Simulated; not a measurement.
# Mn2N6C6Na2, PBE: a self-consistent calculation at fixed positions

Program: an electronic-structure code (development build), plane waves with its own PAW datasets. The cell is strained, with displaced atoms. It was generated, and needn't be a real material.

## Input

Lengths are in Å, energies in eV and positions fractional. Keys for the starting density, mixing and convergence are left out.

```yaml
crystal:
  lattice:
    - [6.524904, -0.001514, -0.01078]
    - [-3.263763, 5.819888, 0.103402]
    - [-3.273348, 2.05027, 6.586065]
  atoms:
    - { symbol: Mn, position: [0.009756, 0.01153, 0.998683] }
    - { symbol: Mn, position: [0.493953, 0.489804, 0.494253] }
    - { symbol: "N", position: [0.428356, 0.288675, 0.304827] }
    - { symbol: "N", position: [0.722287, 0.851242, 0.314041] }
    - { symbol: "N", position: [0.15343, 0.575448, 0.31221] }
    - { symbol: "N", position: [0.559588, 0.704353, 0.686182] }
    - { symbol: "N", position: [0.268577, 0.136528, 0.698896] }
    - { symbol: "N", position: [0.831368, 0.43249, 0.681588] }
    - { symbol: C, position: [0.287357, 0.176955, 0.177052] }
    - { symbol: C, position: [0.819005, 0.928603, 0.176028] }
    - { symbol: C, position: [0.058977, 0.715466, 0.167505] }
    - { symbol: C, position: [0.722566, 0.801034, 0.821364] }
    - { symbol: C, position: [0.172964, 0.071345, 0.8166] }
    - { symbol: C, position: [0.923814, 0.287139, 0.818673] }
    - { symbol: Na, position: [0.18485, 0.818268, 0.572219] }
    - { symbol: Na, position: [0.803539, 0.182828, 0.418417] }
kpoints:
  mp_grid: { grid: [4, 3, 3], shift: [0.0, 0.0, 0.0] }
magnetization:
  spin_polarized: false
scf:
  occupations: { method: fermi_dirac }
  lower_state_search: "off"
hamiltonian:
  pseudopotentials: { kind: paw }
  xc: pbe
basis:
  ecutwfc: 420
```

## Result

- Free energy: -14576.9531 eV per cell, -911.0596 eV per atom (its zero depends on the PAW datasets)
- Energy extrapolated to zero smearing: -14576.7767 eV per cell
- Valence electrons: 102
- k-points at the start of the run: 19
- Spin: not polarised

Electrons near each atom are the smooth valence density's integral over a sphere (radii in Å: Mn 1.40, N 1.02, C 1.06, Na 1.40). The spheres may overlap, only waves up to 11 Å⁻¹ are summed, and the values aren't ionic charges.

| Atom | Electrons |
|---|---|
| Mn 1 | 16.08 |
| Mn 2 | 14.07 |
| N 3 | 5.14 |
| N 4 | 5.18 |
| N 5 | 5.19 |
| N 6 | 5.09 |
| N 7 | 5.47 |
| N 8 | 5.21 |
| C 9 | 4.30 |
| C 10 | 4.34 |
| C 11 | 4.40 |
| C 12 | 4.16 |
| C 13 | 4.86 |
| C 14 | 4.41 |
| Na 15 | 8.20 |
| Na 16 | 8.21 |

Long-wave Fourier components of the smooth valence density, as its integral over the cell times exp(-iG·r), in electrons:

| h k l | d, Å | Re | Im |
|---|---|---|---|
| 0 0 1 | 6.545 | -15.3 | -0.62 |
| 0 1 0 | 5.527 | 8.97 | -1.30 |
| 1 -1 -1 | 5.495 | 6.68 | -0.02 |
| 1 0 0 | 5.485 | 8.83 | -0.82 |
| 0 1 1 | 5.080 | 23.4 | -0.31 |
| 1 0 -1 | 4.894 | 23.5 | -1.46 |
| 1 -1 0 | 4.883 | 25.3 | -1.76 |
| 1 -1 -2 | 3.753 | 25.4 | -0.66 |
| 1 0 1 | 3.742 | 24.9 | 0.09 |
| 0 1 -1 | 3.691 | 24.0 | -0.71 |
| 1 -2 -1 | 3.334 | 19.9 | -0.33 |
| 1 1 0 | 3.333 | 23.6 | -0.61 |
| 0 1 2 | 3.307 | 13.7 | -0.56 |
| 0 0 2 | 3.273 | 5.23 | 0.97 |

This state isn't known to be the ground state.
